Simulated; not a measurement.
# S3SeGeP, PBE: a self-consistent calculation at fixed positions

Program: an electronic-structure code (development build), plane waves with its own PAW datasets. The cell is a crystal's, with a point defect. It was generated, and needn't be a real material.

## Input

Lengths are in Å, energies in eV and positions fractional. Keys for the starting density, mixing and convergence are left out.

```yaml
crystal:
  lattice:
    - [0.009506, 5.604975, 0.006553]
    - [5.542267, 0.009506, -0.022829]
    - [2.794274, 2.801962, -4.497319]
  atoms:
    - { symbol: S, position: [0.373041, 0.43643, 0.737251] }
    - { symbol: Se, position: [0.56018, 0.112597, 0.259154] }
    - { symbol: S, position: [0.888012, 0.81912, 0.741336] }
    - { symbol: S, position: [0.191173, 0.634792, 0.249526] }
    - { symbol: Ge, position: [0.00447, 0.002078, 0.988464] }
    - { symbol: P, position: [0.251203, 0.750921, 0.502707] }
kpoints:
  mp_grid: { grid: [4, 4, 4], shift: [0.5, 0.0, 0.5] }
magnetization:
  spin_polarized: false
scf:
  occupations: { method: fermi_dirac }
  lower_state_search: "off"
hamiltonian:
  pseudopotentials: { kind: paw }
  xc: pbe
basis:
  ecutwfc: 420
```

## Result

- Free energy: -13226.0637 eV per cell, -2204.3440 eV per atom (its zero depends on the PAW datasets)
- Energy extrapolated to zero smearing: -13226.0206 eV per cell
- Valence electrons: 53
- k-points at the start of the run: 32
- Spin: not polarised

Electrons near each atom are the smooth valence density's integral over a sphere (radii in Å: S 1.32, Se 1.40, Ge 1.40, P 1.39). The spheres may overlap, only waves up to 11 Å⁻¹ are summed, and the values aren't ionic charges.

| Atom | Electrons |
|---|---|
| S 1 | 5.44 |
| Se 2 | 15.31 |
| S 3 | 5.43 |
| S 4 | 5.40 |
| Ge 5 | 12.78 |
| P 6 | 5.87 |

Long-wave Fourier components of the smooth valence density, as its integral over the cell times exp(-iG·r), in electrons:

| h k l | d, Å | Re | Im |
|---|---|---|---|
| 1 0 0 | 4.760 | 0.89 | -2.82 |
| 1 0 1 | 4.750 | 13.7 | 14.6 |
| 0 1 1 | 4.733 | 3.40 | -11.5 |
| 0 1 0 | 4.699 | 16.8 | -0.33 |
| 0 0 1 | 4.489 | 6.99 | -8.22 |
| 1 1 1 | 3.948 | 15.9 | 3.85 |
| 1 -1 0 | 3.934 | -0.32 | -3.04 |
| 1 1 2 | 2.971 | 14.3 | -16.4 |
| 1 -1 -1 | 2.970 | 13.9 | -17.9 |
| 1 1 0 | 2.958 | 7.52 | 16.2 |
| 1 -1 1 | 2.948 | 8.86 | 17.9 |
| 2 0 1 | 2.803 | -3.00 | -5.35 |
| 0 2 1 | 2.771 | -5.28 | -0.48 |
| 1 0 -1 | 2.643 | 7.46 | -8.65 |

This state isn't known to be the ground state.
